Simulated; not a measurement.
# Ag3TeS, a composed functional: a self-consistent calculation at fixed positions

Program: an electronic-structure code (development build), plane waves with its own PAW datasets. The cell is a known structure type with other elements put in, at an estimated volume. It was generated, and needn't be a real material.

## Input

Lengths are in Å, energies in eV and positions fractional. Keys for the starting density, mixing and convergence are left out.

```yaml
crystal:
  lattice:
    - [4.705086, 0.0, 0.0]
    - [0.0, 4.705086, 0.0]
    - [0.0, 0.0, 4.705086]
  atoms:
    - { symbol: Ag, position: [0.515, 0.399, 0.016] }
    - { symbol: Ag, position: [0.016, 0.515, 0.399] }
    - { symbol: Ag, position: [0.399, 0.016, 0.515] }
    - { symbol: Te, position: [0.0, 0.0, 0.0] }
    - { symbol: S, position: [0.536, 0.536, 0.536] }
kpoints:
  mp_grid: { grid: [2, 2, 2], shift: [0, 0, 0] }
magnetization:
  spin_polarized: false
scf:
  occupations: { method: fermi_dirac, width: 0.0138 }
hamiltonian:
  pseudopotentials: { kind: paw }
  xc:
    exchange: pbe
    correlation: pbe
    exx: { coeff: 0.121, omega: 0.183 }
basis:
  ecutwfc: 420
```

## Result

The hybrid ran on the mesh above. Its free energy and density were then corrected to a 4×4×4 mesh, by adding the change that a PBE run showed between the two meshes.

- Free energy: -30660.1592 eV per cell, -6132.0318 eV per atom (its zero depends on the PAW datasets)
- Valence electrons: 79
- k-points at the start of the run: 4
- Spin: not polarised

Electrons near each atom are the smooth valence density's integral over a sphere (radii in Å: Ag 1.40, Te 1.40, S 1.32). The spheres may overlap, only waves up to 11 Å⁻¹ are summed, and the values aren't ionic charges.

| Atom | Electrons |
|---|---|
| Ag 1 | 18.13 |
| Ag 2 | 18.13 |
| Ag 3 | 18.13 |
| Te 4 | 14.05 |
| S 5 | 5.62 |

Long-wave Fourier components of the smooth valence density, as its integral over the cell times exp(-iG·r), in electrons:

| h k l | d, Å | Re | Im |
|---|---|---|---|
| 0 0 1 | 4.705 | -4.36 | -8.54 |
| 0 1 0 | 4.705 | -4.36 | -8.54 |
| 1 0 0 | 4.705 | -4.36 | -8.54 |
| 0 1 1 | 3.327 | -0.38 | 1.34 |
| 0 1 -1 | 3.327 | -0.22 | -18.0 |
| 1 0 1 | 3.327 | -0.38 | 1.34 |
| 1 0 -1 | 3.327 | -0.22 | 18.0 |
| 1 1 0 | 3.327 | -0.38 | 1.34 |
| 1 -1 0 | 3.327 | -0.22 | -18.0 |
| 1 1 1 | 2.716 | 38.5 | 16.3 |
| 1 1 -1 | 2.716 | 33.1 | 5.73 |
| 1 -1 1 | 2.716 | 33.1 | 5.73 |
| 1 -1 -1 | 2.716 | 33.1 | -5.73 |
| 0 0 2 | 2.353 | 31.7 | 5.16 |

This state isn't known to be the ground state.
